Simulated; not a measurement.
# Ir3Zr, r2SCAN0: a self-consistent calculation at fixed positions

Program: an electronic-structure code (development build), plane waves with its own PAW datasets. The cell is a known structure type with other elements put in, then strained and with its atoms displaced. It was generated, and needn't be a real material.

## Input

Lengths are in Å, energies in eV and positions fractional. Keys for the starting density, mixing and convergence are left out.

```yaml
crystal:
  lattice:
    - [3.781362, -0.071463, -0.031067]
    - [-0.071463, 3.869171, -0.004212]
    - [-0.031067, -0.004212, 3.880192]
  atoms:
    - { symbol: Ir, position: [0.015585, 0.51955, 0.512385] }
    - { symbol: Ir, position: [0.452388, 0.993036, 0.494288] }
    - { symbol: Ir, position: [0.5204, 0.534393, 0.003862] }
    - { symbol: Zr, position: [0.985739, 0.999051, 0.040867] }
kpoints:
  mp_grid: { grid: [3, 3, 3], shift: [0, 0, 0] }
magnetization:
  spin_polarized: false
scf:
  occupations: { method: fermi_dirac, width: 0.1415 }
hamiltonian:
  pseudopotentials: { kind: paw }
  xc: r2scan0
basis:
  ecutwfc: 500
```

## Result

The hybrid ran on the mesh above. Its free energy and density were then corrected to a 5×5×5 mesh, by adding the change that an r2SCAN run showed between the two meshes.

- Free energy: -40030.9351 eV per cell, -10007.7338 eV per atom (its zero depends on the PAW datasets)
- Valence electrons: 63
- k-points at the start of the run: 14
- Spin: not polarised

Electrons near each atom are the smooth valence density's integral over a sphere (radii in Å: Ir 1.40, Zr 1.40). The spheres may overlap, only waves up to 11 Å⁻¹ are summed, and the values aren't ionic charges.

| Atom | Electrons |
|---|---|
| Ir 1 | 16.49 |
| Ir 2 | 16.53 |
| Ir 3 | 16.47 |
| Zr 4 | 10.69 |

Long-wave Fourier components of the smooth valence density, as the integral over the cell of the density times exp(-iG·r), in electrons:

| h k l | d, Å | Re | Im |
|---|---|---|---|
| 0 0 1 | 3.880 | -4.75 | -1.77 |
| 0 1 0 | 3.867 | -4.20 | 4.72 |
| 1 0 0 | 3.779 | -4.00 | -2.51 |
| 1 -1 0 | 2.755 | -3.55 | -1.33 |
| 0 1 -1 | 2.743 | -3.81 | 2.68 |
| 0 1 1 | 2.735 | -3.83 | -1.68 |
| 1 0 -1 | 2.729 | -4.36 | 5.30 |
| 1 0 1 | 2.685 | -4.07 | 4.97 |
| 1 1 0 | 2.654 | -3.50 | -3.51 |
| 1 -1 -1 | 2.257 | 24.3 | 4.32 |
| 1 -1 1 | 2.236 | 24.0 | 1.39 |
| 1 1 -1 | 2.204 | 22.8 | 0.24 |
| 1 1 1 | 2.177 | 22.0 | -2.44 |
| 0 0 2 | 1.940 | 18.5 | -2.11 |

This state isn't known to be the ground state.
